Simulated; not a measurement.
# CdZr2, a composed functional: a self-consistent calculation at fixed positions

Program: an electronic-structure code (development build), plane waves with its own PAW datasets. The cell is a known structure type with other elements put in, at an estimated volume. It was generated, and needn't be a real material.

## Input

Lengths are in Å, energies in eV and positions fractional. Keys for the starting density, mixing and convergence are left out.

```yaml
crystal:
  lattice:
    - [0.0, 3.380532, 3.380532]
    - [3.380532, 0.0, 3.380532]
    - [3.380532, 3.380532, 0.0]
  atoms:
    - { symbol: Cd, position: [0.0, 0.0, 0.0] }
    - { symbol: Zr, position: [0.25, 0.25, 0.25] }
    - { symbol: Zr, position: [0.75, 0.75, 0.75] }
kpoints:
  mp_grid: { grid: [3, 3, 3], shift: [0, 0, 0] }
magnetization:
  spin_polarized: false
scf:
  occupations: { method: fermi_dirac }
hamiltonian:
  pseudopotentials: { kind: paw }
  xc: { exchange: pbe, correlation: pbe, exx: { coeff: 0.305 } }
basis:
  ecutwfc: 420
```

## Result

The hybrid ran on the mesh above. Its free energy and density were then corrected to a 5×5×5 mesh, by adding the change that a PBE run showed between the two meshes.

- Free energy: -16628.6691 eV per cell, -5542.8897 eV per atom (its zero depends on the PAW datasets)
- Valence electrons: 44
- k-points at the start of the run: 4
- Spin: not polarised

Electrons near each atom are the smooth valence density's integral over a sphere (radii in Å: Cd 1.40, Zr 1.40). The spheres may overlap, only waves up to 11 Å⁻¹ are summed, and the values aren't ionic charges.

| Atom | Electrons |
|---|---|
| Cd 1 | 19.18 |
| Zr 2 | 9.78 |
| Zr 3 | 9.78 |

Long-wave Fourier components of the smooth valence density, as its integral over the cell times exp(-iG·r), in electrons:

| h k l | d, Å | Re | Im |
|---|---|---|---|
| 0 0 1 | 3.904 | 15.6 | 0.00 |
| 0 1 0 | 3.904 | 15.6 | 0.00 |
| 1 0 0 | 3.904 | 15.6 | 0.00 |
| 1 1 1 | 3.904 | 15.6 | 0.00 |
| 0 1 1 | 3.381 | 1.45 | 0.00 |
| 1 0 1 | 3.381 | 1.45 | 0.00 |
| 1 1 0 | 3.381 | 1.45 | 0.00 |
| 0 1 -1 | 2.390 | 19.7 | 0.00 |
| 1 0 -1 | 2.390 | 19.7 | 0.00 |
| 1 1 2 | 2.390 | 19.7 | 0.00 |
| 1 -1 0 | 2.390 | 19.7 | 0.00 |
| 1 2 1 | 2.390 | 19.7 | 0.00 |
| 2 1 1 | 2.390 | 19.7 | 0.00 |
| 0 1 2 | 2.038 | 9.26 | 0.00 |

This state isn't known to be the ground state.
